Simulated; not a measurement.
# Rb4Cr3Ca, LDA: a self-consistent calculation at fixed positions

Program: an electronic-structure code (development build), plane waves with its own PAW datasets. The cell is a crystal's, with a point defect. It was generated, and needn't be a real material.

## Input

Lengths are in Å, energies in eV and positions fractional. Keys for the starting density, mixing and convergence are left out.

```yaml
crystal:
  lattice:
    - [-6.524065, 3.112472, 3.305796]
    - [3.300163, -3.236604, 6.811986]
    - [3.390687, 3.355563, 0.014218]
  atoms:
    - { symbol: Rb, position: [0.00426, 0.994529, 0.983136] }
    - { symbol: Rb, position: [0.991281, 0.496826, 0.49746] }
    - { symbol: Rb, position: [0.502299, 0.755885, 0.252489] }
    - { symbol: Rb, position: [0.49915, 0.256895, 0.768963] }
    - { symbol: Cr, position: [0.259548, 0.379078, 0.11134] }
    - { symbol: Cr, position: [0.247594, 0.882456, 0.63214] }
    - { symbol: Cr, position: [0.744777, 0.120467, 0.364077] }
    - { symbol: Ca, position: [0.755288, 0.626664, 0.882452] }
kpoints:
  mp_grid: { grid: [3, 3, 4], shift: [0.0, 0.5, 0.0] }
magnetization:
  spin_polarized: false
scf:
  occupations: { method: fermi_dirac }
  lower_state_search: "off"
hamiltonian:
  pseudopotentials: { kind: paw }
  xc: lda
basis:
  ecutwfc: 420
```

## Result

- Free energy: -24402.9591 eV per cell, -3050.3699 eV per atom (its zero depends on the PAW datasets)
- Energy extrapolated to zero smearing: -24402.2476 eV per cell
- Valence electrons: 88
- k-points at the start of the run: 19
- Spin: not polarised

Electrons near each atom are the smooth valence density's integral over a sphere (radii in Å: Rb 1.40, Cr 1.40, Ca 1.40). The spheres may overlap, only waves up to 11 Å⁻¹ are summed, and the values aren't ionic charges.

| Atom | Electrons |
|---|---|
| Rb 1 | 7.51 |
| Rb 2 | 7.51 |
| Rb 3 | 7.51 |
| Rb 4 | 7.51 |
| Cr 5 | 12.78 |
| Cr 6 | 12.78 |
| Cr 7 | 12.78 |
| Ca 8 | 8.40 |

Long-wave Fourier components of the smooth valence density, as its integral over the cell times exp(-iG·r), in electrons:

| h k l | d, Å | Re | Im |
|---|---|---|---|
| 0 1 0 | 8.148 | 3.50 | -2.78 |
| 1 0 0 | 7.488 | -0.74 | -4.02 |
| 1 -1 0 | 5.952 | -2.21 | 1.41 |
| 1 1 0 | 5.160 | 2.77 | 3.87 |
| 1 0 -1 | 4.552 | -5.95 | -5.38 |
| 0 0 1 | 4.538 | -0.59 | -2.25 |
| 0 2 0 | 4.074 | 2.11 | 5.71 |
| 1 -1 -1 | 4.066 | -0.40 | 2.16 |
| 0 1 -1 | 4.022 | -1.05 | -4.87 |
| 0 1 1 | 3.909 | -17.3 | -0.53 |
| 1 1 -1 | 3.888 | -17.2 | 1.78 |
| 1 -2 0 | 3.814 | -17.3 | -0.35 |
| 2 0 0 | 3.744 | -17.1 | 0.88 |
| 2 -1 0 | 3.602 | -3.85 | -5.53 |

This state isn't known to be the ground state.
